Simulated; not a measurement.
# Na4O8Ni2Ge2, PBE: a self-consistent calculation at fixed positions

Program: an electronic-structure code (development build), plane waves with its own PAW datasets. The cell is a known structure type with other elements put in, then strained and with its atoms displaced. It was generated, and needn't be a real material.

## Input

Lengths are in Å, energies in eV and positions fractional. Keys for the starting density, mixing and convergence are left out.

```yaml
crystal:
  lattice:
    - [5.673298, -0.164042, 0.044551]
    - [-0.222092, 7.078411, 0.041194]
    - [0.046877, 0.032179, 5.86966]
  atoms:
    - { symbol: Na, position: [0.494244, 0.239927, 0.300846] }
    - { symbol: Na, position: [0.001446, 0.767365, 0.703404] }
    - { symbol: O, position: [0.935368, 0.205757, 0.368162] }
    - { symbol: O, position: [0.413015, 0.676411, 0.625175] }
    - { symbol: O, position: [0.41452, 0.569213, 0.148549] }
    - { symbol: O, position: [0.920646, 0.042066, 0.83821] }
    - { symbol: O, position: [0.363338, 0.933843, 0.18854] }
    - { symbol: O, position: [0.907044, 0.449059, 0.78664] }
    - { symbol: Na, position: [0.011437, 0.50454, 0.195403] }
    - { symbol: Na, position: [0.519552, 0.000776, 0.844464] }
    - { symbol: Ni, position: [0.000148, 0.99676, 0.187498] }
    - { symbol: Ni, position: [0.476722, 0.50128, 0.794698] }
    - { symbol: O, position: [0.83473, 0.765073, 0.294894] }
    - { symbol: O, position: [0.323949, 0.284687, 0.726746] }
    - { symbol: Ge, position: [0.001664, 0.22676, 0.659482] }
    - { symbol: Ge, position: [0.502098, 0.78913, 0.326615] }
kpoints:
  mp_grid: { grid: [3, 3, 3], shift: [0.0, 0.0, 0.5] }
magnetization:
  spin_polarized: false
scf:
  occupations: { method: cold, width: 0.0248 }
  lower_state_search: "off"
hamiltonian:
  pseudopotentials: { kind: paw }
  xc: pbe
basis:
  ecutwfc: 420
```

## Result

- Free energy: -30751.8988 eV per cell, -1921.9937 eV per atom (its zero depends on the PAW datasets)
- Energy extrapolated to zero smearing: -30751.8988 eV per cell
- Valence electrons: 148
- k-points at the start of the run: 14
- Spin: not polarised

Electrons near each atom are the smooth valence density's integral over a sphere (radii in Å: Na 1.40, O 0.95, Ni 1.38, Ge 1.40). The spheres may overlap, only waves up to 11 Å⁻¹ are summed, and the values aren't ionic charges.

| Atom | Electrons |
|---|---|
| Na 1 | 8.23 |
| Na 2 | 8.37 |
| O 3 | 5.72 |
| O 4 | 5.74 |
| O 5 | 5.59 |
| O 6 | 5.76 |
| O 7 | 5.90 |
| O 8 | 5.58 |
| Na 9 | 8.37 |
| Na 10 | 8.38 |
| Ni 11 | 17.70 |
| Ni 12 | 18.46 |
| O 13 | 5.61 |
| O 14 | 5.68 |
| Ge 15 | 14.59 |
| Ge 16 | 14.65 |

Long-wave Fourier components of the smooth valence density, as its integral over the cell times exp(-iG·r), in electrons:

| h k l | d, Å | Re | Im |
|---|---|---|---|
| 0 1 0 | 7.069 | 4.62 | 1.61 |
| 0 0 1 | 5.869 | 0.60 | -0.26 |
| 1 0 0 | 5.665 | 2.23 | -4.47 |
| 1 -1 0 | 4.557 | 21.4 | 22.0 |
| 0 1 1 | 4.542 | 17.1 | -20.5 |
| 0 1 -1 | 4.489 | -13.0 | 23.9 |
| 1 1 0 | 4.296 | 19.5 | -10.7 |
| 1 0 1 | 4.110 | 0.78 | -6.30 |
| 1 0 -1 | 4.043 | -4.10 | 3.50 |
| 1 -1 1 | 3.609 | -0.75 | -1.27 |
| 1 -1 -1 | 3.590 | 6.15 | -13.9 |
| 0 2 0 | 3.534 | 8.66 | -0.80 |
| 1 1 1 | 3.499 | 0.02 | 13.9 |
| 1 1 -1 | 3.434 | 8.81 | 3.21 |

This state isn't known to be the ground state.
